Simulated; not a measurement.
# MnSbPt, r2SCAN: a self-consistent calculation at fixed positions

Program: an electronic-structure code (development build), plane waves with its own PAW datasets. The cell is a crystal's, with a point defect. It was generated, and needn't be a real material.

## Input

Lengths are in Å, energies in eV and positions fractional. Keys for the starting density, mixing and convergence are left out.

```yaml
crystal:
  lattice:
    - [-0.014521, 3.005181, 2.992285]
    - [3.00085, -0.00847, 2.986234]
    - [2.992931, 2.991211, -0.000551]
  atoms:
    - { symbol: Mn, position: [0.526258, 0.462936, 0.496659] }
    - { symbol: Sb, position: [0.027764, 0.003352, 0.998881] }
    - { symbol: Pt, position: [0.240447, 0.293976, 0.224561] }
kpoints:
  mp_grid: { grid: [5, 5, 5], shift: [0.0, 0.5, 0.0] }
magnetization:
  spin_polarized: false
scf:
  occupations: { method: cold, width: 0.0442 }
  lower_state_search: "off"
hamiltonian:
  pseudopotentials: { kind: paw }
  xc: r2scan
basis:
  ecutwfc: 500
```

## Result

- Free energy: -22938.2406 eV per cell, -7646.0802 eV per atom (its zero depends on the PAW datasets)
- Energy extrapolated to zero smearing: -22938.2404 eV per cell
- Valence electrons: 48
- k-points at the start of the run: 63
- Spin: not polarised

Electrons near each atom are the smooth valence density's integral over a sphere (radii in Å: Mn 1.40, Sb 1.40, Pt 1.40). The spheres may overlap, only waves up to 11 Å⁻¹ are summed, and the values aren't ionic charges.

| Atom | Electrons |
|---|---|
| Mn 1 | 14.56 |
| Sb 2 | 13.39 |
| Pt 3 | 17.47 |

Long-wave Fourier components of the smooth valence density, as its integral over the cell times exp(-iG·r), in electrons:

| h k l | d, Å | Re | Im |
|---|---|---|---|
| 1 0 0 | 3.476 | -0.67 | -12.1 |
| 0 1 0 | 3.466 | -4.49 | -14.6 |
| 0 0 1 | 3.454 | 0.53 | -12.2 |
| 1 1 1 | 3.454 | -0.87 | 9.36 |
| 0 1 1 | 3.004 | 8.15 | 3.79 |
| 1 0 1 | 3.002 | 8.45 | -5.37 |
| 1 1 0 | 2.990 | 8.45 | 1.34 |
| 1 -1 0 | 2.132 | 20.3 | -1.73 |
| 1 0 -1 | 2.121 | 21.0 | -3.30 |
| 2 1 1 | 2.120 | 20.8 | -2.79 |
| 1 2 1 | 2.117 | 20.2 | -1.06 |
| 0 1 -1 | 2.116 | 20.3 | -1.45 |
| 1 1 2 | 2.116 | 20.9 | 0.47 |
| 1 -1 -1 | 1.816 | -2.07 | 7.04 |

This state isn't known to be the ground state.
